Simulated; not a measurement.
# RuV, LDA: a self-consistent calculation at fixed positions

Program: an electronic-structure code (development build), plane waves with its own PAW datasets. The cell is a slab in vacuum. It was generated, and needn't be a real material.

## Input

Lengths are in Å, energies in eV and positions fractional. Keys for the starting density, mixing and convergence are left out.

```yaml
crystal:
  lattice:
    - [4.124574, 0.0, 0.0]
    - [0.039672, -3.01194, 0.0]
    - [0.0, 0.0, 17.1593239]
  atoms:
    - { symbol: Ru, position: [0.722645, 0.003214, 0.49535751] }
    - { symbol: V, position: [0.252091, 0.450995, 0.50464249] }
kpoints:
  mp_grid: { grid: [5, 6, 1], shift: [0.5, 0.0, 0.0] }
magnetization:
  spin_polarized: false
scf:
  occupations: { method: methfessel_paxton, width: 0.0319 }
  lower_state_search: "off"
hamiltonian:
  pseudopotentials: { kind: paw }
  xc: lda
efield:
  axis: 3
  dipole_correction: true
basis:
  ecutwfc: 420
```

## Result

- Free energy: -8613.8852 eV per cell, -4306.9426 eV per atom (its zero depends on the PAW datasets)
- Energy extrapolated to zero smearing: -8613.8845 eV per cell
- Valence electrons: 29
- k-points at the start of the run: 16
- Spin: not polarised

Electrons near each atom are the smooth valence density's integral over a sphere (radii in Å: Ru 1.40, V 1.40). The spheres may overlap, only waves up to 11 Å⁻¹ are summed, and the values aren't ionic charges.

| Atom | Electrons |
|---|---|
| Ru 1 | 15.01 |
| V 2 | 12.07 |

Long-wave Fourier components of the smooth valence density, as its integral over the cell times exp(-iG·r), in electrons:

| h k l | d, Å | Re | Im |
|---|---|---|---|
| 0 0 1 | 17.159 | -28.5 | -0.09 |
| 0 0 2 | 8.580 | 27.0 | 0.17 |
| 0 0 3 | 5.720 | -24.8 | -0.21 |
| 0 0 4 | 4.290 | 22.3 | 0.23 |
| 1 0 0 | 4.124 | -2.25 | 2.06 |
| 1 0 1 | 4.010 | 2.81 | -1.93 |
| 1 0 -1 | 4.010 | 1.63 | -2.04 |
| 1 0 2 | 3.717 | -3.25 | 1.67 |
| 1 0 -2 | 3.717 | -0.97 | 1.87 |
| 0 0 5 | 3.432 | -19.8 | -0.21 |
| 1 0 3 | 3.345 | 3.57 | -1.31 |
| 1 0 -3 | 3.345 | 0.34 | -1.61 |
| 0 1 0 | 3.012 | 1.85 | -2.75 |
| 1 0 4 | 2.973 | -3.77 | 0.91 |

This state isn't known to be the ground state.
